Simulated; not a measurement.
# Ni6Sr3Sb6, a composed functional: a self-consistent calculation at fixed positions

Program: an electronic-structure code (development build), plane waves with its own PAW datasets. The cell is a slab in vacuum. It was generated, and needn't be a real material.

## Input

Lengths are in Å, energies in eV and positions fractional. Keys for the starting density, mixing and convergence are left out.

```yaml
crystal:
  lattice:
    - [4.316576, 0.0, 0.0]
    - [2.140692, -8.631663, 0.0]
    - [0.0, 0.0, 23.75396784]
  atoms:
    - { symbol: Ni, position: [0.346548, 0.370235, 0.35783496] }
    - { symbol: Ni, position: [0.570065, 0.014758, 0.47458616] }
    - { symbol: Ni, position: [0.75774, 0.57906, 0.5759853] }
    - { symbol: Ni, position: [0.910605, 0.212778, 0.41365982] }
    - { symbol: Ni, position: [0.149284, 0.819042, 0.53217483] }
    - { symbol: Ni, position: [0.380083, 0.42204, 0.64216505] }
    - { symbol: Sr, position: [0.109121, 0.785305, 0.38296166] }
    - { symbol: Sr, position: [0.419786, 0.382447, 0.49676848] }
    - { symbol: Sr, position: [0.526129, 0.990862, 0.61200764] }
    - { symbol: Sb, position: [0.439113, 0.109786, 0.3688453] }
    - { symbol: Sb, position: [0.703919, 0.659769, 0.48592796] }
    - { symbol: Sb, position: [0.936872, 0.28831, 0.60562951] }
    - { symbol: Sb, position: [0.756332, 0.485355, 0.40404086] }
    - { symbol: Sb, position: [0.99874, 0.094738, 0.50286729] }
    - { symbol: Sb, position: [0.23997, 0.710186, 0.62453747] }
kpoints:
  mp_grid: { grid: [4, 2, 1], shift: [0.0, 0.5, 0.0] }
magnetization:
  spin_polarized: false
scf:
  occupations: { method: methfessel_paxton, width: 0.0175 }
  lower_state_search: "off"
hamiltonian:
  pseudopotentials: { kind: paw }
  xc: { exchange: r2scan, correlation: pbesol }
efield:
  axis: 3
  dipole_correction: true
basis:
  ecutwfc: 500
```

## Result

- Free energy: -84835.1876 eV per cell, -5655.6792 eV per atom (its zero depends on the PAW datasets)
- Energy extrapolated to zero smearing: -84835.1879 eV per cell
- Valence electrons: 228
- k-points at the start of the run: 4
- Spin: not polarised

Electrons near each atom are the smooth valence density's integral over a sphere (radii in Å: Ni 1.38, Sr 1.40, Sb 1.40). The spheres may overlap, only waves up to 11 Å⁻¹ are summed, and the values aren't ionic charges.

| Atom | Electrons |
|---|---|
| Ni 1 | 17.66 |
| Ni 2 | 17.82 |
| Ni 3 | 17.79 |
| Ni 4 | 17.95 |
| Ni 5 | 17.70 |
| Ni 6 | 17.42 |
| Sr 7 | 7.99 |
| Sr 8 | 8.19 |
| Sr 9 | 8.06 |
| Sb 10 | 13.33 |
| Sb 11 | 13.52 |
| Sb 12 | 13.27 |
| Sb 13 | 13.54 |
| Sb 14 | 13.55 |
| Sb 15 | 13.31 |

Long-wave Fourier components of the smooth valence density, as the integral over the cell of the density times exp(-iG·r), in electrons:

| h k l | d, Å | Re | Im |
|---|---|---|---|
| 0 0 1 | 23.754 | -188 | -1.43 |
| 0 0 2 | 11.877 | 91.9 | 1.69 |
| 0 1 0 | 8.632 | -15.6 | -18.5 |
| 0 1 1 | 8.113 | -15.0 | -2.48 |
| 0 1 -1 | 8.113 | 27.9 | 22.0 |
| 0 0 3 | 7.918 | 3.10 | -0.70 |
| 0 1 2 | 6.982 | 47.3 | 27.7 |
| 0 1 -2 | 6.982 | -18.0 | -7.36 |
| 0 0 4 | 5.939 | -49.2 | -0.47 |
| 0 1 3 | 5.835 | -63.8 | -41.5 |
| 0 1 -3 | 5.835 | -3.34 | -13.2 |
| 0 1 4 | 4.892 | 57.9 | 36.9 |
| 0 1 -4 | 4.892 | 19.7 | 24.3 |
| 0 0 5 | 4.751 | 36.1 | 0.69 |

This state isn't known to be the ground state. Spin polarisation was switched off, and a magnetic state may lie much lower.
